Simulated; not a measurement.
# HgO2Cs2, r2SCAN: a self-consistent calculation at fixed positions

Program: an electronic-structure code (development build), plane waves with its own PAW datasets. The cell is a known structure type with other elements put in, at an estimated volume. It was generated, and needn't be a real material.

## Input

Lengths are in Å, energies in eV and positions fractional. Keys for the starting density, mixing and convergence are left out.

```yaml
crystal:
  lattice:
    - [0.0, 4.137213, 0.0]
    - [4.137213, 0.0, 0.0]
    - [2.068606, 2.068606, -7.37416]
  atoms:
    - { symbol: Hg, position: [0.0, 0.0, 0.0] }
    - { symbol: O, position: [0.1399, 0.1399, 0.7202] }
    - { symbol: O, position: [0.8601, 0.8601, 0.2798] }
    - { symbol: Cs, position: [0.3302, 0.3302, 0.3396] }
    - { symbol: Cs, position: [0.6698, 0.6698, 0.6604] }
kpoints:
  mp_grid: { grid: [5, 5, 3], shift: [0.0, 0.0, 0.5] }
magnetization:
  spin_polarized: false
scf:
  occupations: { method: gaussian, width: 0.0905 }
  lower_state_search: "off"
hamiltonian:
  pseudopotentials: { kind: paw }
  xc: r2scan
basis:
  ecutwfc: 500
```

## Result

- Free energy: -26337.0024 eV per cell, -5267.4005 eV per atom (its zero depends on the PAW datasets)
- Energy extrapolated to zero smearing: -26337.0024 eV per cell
- Valence electrons: 50
- k-points at the start of the run: 24
- Spin: not polarised

Electrons near each atom are the smooth valence density's integral over a sphere (radii in Å: Hg 1.40, O 0.95, Cs 1.40). The spheres may overlap, only waves up to 11 Å⁻¹ are summed, and the values aren't ionic charges.

| Atom | Electrons |
|---|---|
| Hg 1 | 18.69 |
| O 2 | 5.58 |
| O 3 | 5.58 |
| Cs 4 | 6.73 |
| Cs 5 | 6.73 |

Long-wave Fourier components of the smooth valence density, as its integral over the cell times exp(-iG·r), in electrons:

| h k l | d, Å | Re | Im |
|---|---|---|---|
| 0 0 1 | 7.374 | 8.20 | 0.00 |
| 0 1 1 | 3.983 | 17.3 | 0.00 |
| 1 0 1 | 3.983 | 17.3 | 0.00 |
| 0 1 0 | 3.983 | 17.3 | 0.00 |
| 1 0 0 | 3.983 | 17.3 | 0.00 |
| 0 0 2 | 3.687 | 0.97 | 0.00 |
| 0 1 -1 | 3.165 | 11.4 | 0.00 |
| 1 0 2 | 3.165 | 11.4 | 0.00 |
| 0 1 2 | 3.165 | 11.4 | 0.00 |
| 1 0 -1 | 3.165 | 11.4 | 0.00 |
| 1 1 1 | 2.925 | 26.7 | 0.00 |
| 1 -1 0 | 2.925 | 26.7 | 0.00 |
| 1 1 0 | 2.719 | 7.29 | 0.00 |
| 1 1 2 | 2.719 | 7.29 | 0.00 |

This state isn't known to be the ground state.
